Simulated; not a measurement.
# Ca2F12Pb2, PBEsol: a self-consistent calculation at fixed positions

Program: an electronic-structure code (development build), plane waves with its own PAW datasets. The cell is a known structure type with other elements put in, at an estimated volume. It was generated, and needn't be a real material.

## Input

Lengths are in Å, energies in eV and positions fractional. Keys for the starting density, mixing and convergence are left out.

```yaml
crystal:
  lattice:
    - [5.174691, 0.0, 0.0]
    - [0.0, 5.174691, 0.0]
    - [0.0, 0.0, 8.899277]
  atoms:
    - { symbol: Ca, position: [0.0, 0.0, 0.0] }
    - { symbol: Ca, position: [0.0, 0.0, 0.5] }
    - { symbol: F, position: [0.196, 0.196, 0.25] }
    - { symbol: F, position: [0.804, 0.196, 0.75] }
    - { symbol: F, position: [0.804, 0.804, 0.25] }
    - { symbol: F, position: [0.196, 0.804, 0.75] }
    - { symbol: F, position: [0.804, 0.804, 0.75] }
    - { symbol: F, position: [0.196, 0.804, 0.25] }
    - { symbol: F, position: [0.196, 0.196, 0.75] }
    - { symbol: F, position: [0.804, 0.196, 0.25] }
    - { symbol: F, position: [0.0, 0.5, 0.5] }
    - { symbol: F, position: [0.5, 0.0, 0.0] }
    - { symbol: F, position: [0.5, 0.5, 0.0] }
    - { symbol: F, position: [0.5, 0.5, 0.5] }
    - { symbol: Pb, position: [0.5, 0.5, 0.25] }
    - { symbol: Pb, position: [0.5, 0.5, 0.75] }
kpoints:
  mp_grid: { grid: [4, 4, 2], shift: [0.0, 0.0, 0.5] }
magnetization:
  spin_polarized: false
scf:
  occupations: { method: methfessel_paxton, width: 0.2192 }
  lower_state_search: "off"
hamiltonian:
  pseudopotentials: { kind: paw }
  xc: pbesol
basis:
  ecutwfc: 420
```

## Result

- Free energy: -36702.9820 eV per cell, -2293.9364 eV per atom (its zero depends on the PAW datasets)
- Energy extrapolated to zero smearing: -36702.9909 eV per cell
- Valence electrons: 132
- k-points at the start of the run: 6
- Spin: not polarised

Electrons near each atom are the smooth valence density's integral over a sphere (radii in Å: Ca 1.40, F 0.96, Pb 1.40). The spheres may overlap, only waves up to 11 Å⁻¹ are summed, and the values aren't ionic charges.

| Atom | Electrons |
|---|---|
| Ca 1 | 8.21 |
| Ca 2 | 8.21 |
| F 3 | 6.63 |
| F 4 | 6.63 |
| F 5 | 6.63 |
| F 6 | 6.63 |
| F 7 | 6.63 |
| F 8 | 6.63 |
| F 9 | 6.63 |
| F 10 | 6.63 |
| F 11 | 6.61 |
| F 12 | 6.61 |
| F 13 | 6.66 |
| F 14 | 6.66 |
| Pb 15 | 11.83 |
| Pb 16 | 11.83 |

Long-wave Fourier components of the smooth valence density, as its integral over the cell times exp(-iG·r), in electrons:

| h k l | d, Å | Re | Im |
|---|---|---|---|
| 0 1 0 | 5.175 | -1.84 | 0.00 |
| 1 0 0 | 5.175 | -1.84 | 0.00 |
| 0 1 1 | 4.473 | 13.2 | 0.00 |
| 0 1 -1 | 4.473 | 13.2 | 0.00 |
| 1 0 1 | 4.473 | -13.2 | 0.00 |
| 1 0 -1 | 4.473 | -13.2 | 0.00 |
| 0 0 2 | 4.450 | -30.8 | 0.00 |
| 1 1 0 | 3.659 | 35.1 | 0.00 |
| 1 -1 0 | 3.659 | 35.1 | 0.00 |
| 0 1 2 | 3.374 | 1.71 | 0.00 |
| 0 1 -2 | 3.374 | 1.71 | 0.00 |
| 1 0 2 | 3.374 | 1.71 | 0.00 |
| 1 0 -2 | 3.374 | 1.71 | 0.00 |
| 1 1 2 | 2.826 | -7.79 | 0.00 |

This state isn't known to be the ground state.
